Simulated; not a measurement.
# B8Os6Sc2, PBE: a self-consistent calculation at fixed positions

Program: an electronic-structure code (development build), plane waves with its own PAW datasets. The cell is strained, with displaced atoms. It was generated, and needn't be a real material.

## Input

Lengths are in Å, energies in eV and positions fractional. Keys for the starting density, mixing and convergence are left out.

```yaml
crystal:
  lattice:
    - [3.017885, -0.02561, -0.030817]
    - [1.560144, -6.137369, 0.054484]
    - [0.102562, 0.116347, -9.669709]
  atoms:
    - { symbol: B, position: [0.640281, 0.715863, 0.749836] }
    - { symbol: B, position: [0.360582, 0.284089, 0.252848] }
    - { symbol: Os, position: [0.205192, 0.604647, 0.393244] }
    - { symbol: Os, position: [0.807915, 0.401355, 0.89468] }
    - { symbol: Os, position: [0.792256, 0.405897, 0.604542] }
    - { symbol: Os, position: [0.203041, 0.600114, 0.108914] }
    - { symbol: B, position: [0.367674, 0.267134, 0.749024] }
    - { symbol: B, position: [0.625293, 0.736323, 0.249694] }
    - { symbol: Sc, position: [0.50173, 0.99101, 0.996011] }
    - { symbol: Sc, position: [0.490486, 0.999285, 0.501386] }
    - { symbol: B, position: [0.159222, 0.689896, 0.893118] }
    - { symbol: B, position: [0.837268, 0.307491, 0.394507] }
    - { symbol: B, position: [0.849596, 0.308747, 0.106684] }
    - { symbol: B, position: [0.155718, 0.690647, 0.60861] }
    - { symbol: Os, position: [0.014466, 0.977365, 0.750966] }
    - { symbol: Os, position: [0.986908, 0.016818, 0.249728] }
kpoints:
  mp_grid: { grid: [6, 3, 2], shift: [0.0, 0.5, 0.5] }
magnetization:
  spin_polarized: false
scf:
  occupations: { method: fermi_dirac }
  lower_state_search: "off"
hamiltonian:
  pseudopotentials: { kind: paw }
  xc: pbe
basis:
  ecutwfc: 420
```

## Result

- Free energy: -73832.4301 eV per cell, -4614.5269 eV per atom (its zero depends on the PAW datasets)
- Energy extrapolated to zero smearing: -73832.3629 eV per cell
- Valence electrons: 142
- k-points at the start of the run: 18
- Spin: not polarised

Electrons near each atom are the smooth valence density's integral over a sphere (radii in Å: B 1.15, Os 1.40, Sc 1.40). The spheres may overlap, only waves up to 11 Å⁻¹ are summed, and the values aren't ionic charges.

| Atom | Electrons |
|---|---|
| B 1 | 3.10 |
| B 2 | 3.04 |
| Os 3 | 15.19 |
| Os 4 | 15.18 |
| Os 5 | 15.19 |
| Os 6 | 15.20 |
| B 7 | 3.15 |
| B 8 | 3.26 |
| Sc 9 | 9.76 |
| Sc 10 | 9.75 |
| B 11 | 3.05 |
| B 12 | 3.08 |
| B 13 | 3.01 |
| B 14 | 3.13 |
| Os 15 | 15.27 |
| Os 16 | 15.24 |

Long-wave Fourier components of the smooth valence density, as its integral over the cell times exp(-iG·r), in electrons:

| h k l | d, Å | Re | Im |
|---|---|---|---|
| 0 0 1 | 9.666 | -0.12 | -0.05 |
| 0 1 0 | 6.123 | -3.72 | 1.92 |
| 0 1 -1 | 5.229 | -10.3 | -0.07 |
| 0 1 1 | 5.118 | 10.6 | 0.12 |
| 0 0 2 | 4.833 | -3.18 | 0.38 |
| 0 1 -2 | 3.838 | -14.9 | -1.07 |
| 0 1 2 | 3.751 | -14.4 | 0.41 |
| 0 0 3 | 3.222 | -0.60 | 1.09 |
| 0 2 0 | 3.061 | 33.0 | 1.04 |
| 1 1 0 | 2.941 | 16.5 | -0.82 |
| 0 2 -1 | 2.939 | 22.6 | 0.17 |
| 1 0 0 | 2.918 | 15.3 | -0.59 |
| 0 2 1 | 2.899 | -22.2 | 1.68 |
| 0 1 -3 | 2.880 | -16.1 | 0.33 |

This state isn't known to be the ground state.
